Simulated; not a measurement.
# F6FeNb, r2SCAN +U: a self-consistent calculation at fixed positions

Program: an electronic-structure code (development build), plane waves with its own PAW datasets. The cell is strained, with displaced atoms. It was generated, and needn't be a real material.

## Input

Lengths are in Å, energies in eV and positions fractional. Keys for the starting density, mixing and convergence are left out.

```yaml
crystal:
  lattice:
    - [2.830458, 4.812034, -0.062255]
    - [-2.604878, 4.681795, -0.036589]
    - [-0.097629, -3.214494, 4.756931]
  atoms:
    - { symbol: F, position: [0.355493, 0.171477, 0.251925] }
    - { symbol: F, position: [0.746922, 0.362836, 0.280445] }
    - { symbol: F, position: [0.175765, 0.72172, 0.269169] }
    - { symbol: F, position: [0.630217, 0.836414, 0.744282] }
    - { symbol: F, position: [0.266645, 0.647937, 0.748861] }
    - { symbol: F, position: [0.825704, 0.246119, 0.733692] }
    - { symbol: Fe, position: [0.993852, 0.993824, 0.996404] }
    - { symbol: Nb, position: [0.505663, 0.49896, 0.49836] }
kpoints:
  mp_grid: { grid: [4, 4, 4], shift: [0.0, 0.0, 0.5] }
magnetization:
  spin_polarized: true
scf:
  occupations: { method: fermi_dirac }
hamiltonian:
  pseudopotentials: { kind: paw }
  xc: r2scan
  hubbard: { projectors: atomic, sites: [{ species: Fe, l: d, u_eff: 1.1 }] }
basis:
  ecutwfc: 500
```

## Result

- Free energy: -13913.2095 eV per cell, -1739.1512 eV per atom (its zero depends on the PAW datasets)
- Energy extrapolated to zero smearing: -13913.1865 eV per cell
- Valence electrons: 71
- k-points at the start of the run: 32
- Spin: collinear
- Total spin moment of the cell: about 3.0 μB

Electrons near each atom are the smooth valence density's integral over a sphere (radii in Å: F 0.96, Fe 1.40, Nb 1.40). The spheres may overlap, only waves up to 11 Å⁻¹ are summed, and the values aren't ionic charges. The spin moments are the program's own, from other spheres that don't overlap.

| Atom | Electrons | Spin moment, μB |
|---|---|---|
| F 1 | 6.79 | 0.01 |
| F 2 | 6.78 | 0.00 |
| F 3 | 6.82 | 0.01 |
| F 4 | 6.81 | 0.01 |
| F 5 | 6.75 | 0.02 |
| F 6 | 6.79 | 0.01 |
| Fe 7 | 14.99 | 3.40 |
| Nb 8 | 12.28 | -0.37 |

Eigenvalues of the Hubbard occupation matrices (spin up; spin down):

- Fe 7 3d: 0.99 0.99 1.00 1.00 1.00; 0.05 0.07 0.11 0.19 0.99

Long-wave Fourier components of the smooth valence density, as its integral over the cell times exp(-iG·r), in electrons:

| h k l | d, Å | Re | Im |
|---|---|---|---|
| 0 0 1 | 4.723 | 1.10 | 0.37 |
| 1 0 0 | 4.532 | 0.85 | 0.43 |
| 1 1 -1 | 4.525 | 0.62 | 0.27 |
| 0 1 0 | 4.388 | 1.58 | 0.46 |
| 1 0 -1 | 4.015 | 28.8 | -0.45 |
| 1 1 0 | 3.904 | 29.2 | 0.74 |
| 0 1 -1 | 3.874 | 29.5 | -0.92 |
| 1 1 -2 | 2.866 | 10.6 | -1.95 |
| 1 0 1 | 2.828 | 9.92 | -1.22 |
| 0 1 1 | 2.807 | 10.8 | 2.83 |
| 2 1 -1 | 2.790 | 5.16 | 0.90 |
| 1 -1 0 | 2.715 | 2.90 | 1.08 |
| 1 2 -1 | 2.677 | 3.01 | -0.67 |
| 1 0 -2 | 2.462 | 7.16 | 0.64 |

This state isn't known to be the ground state.
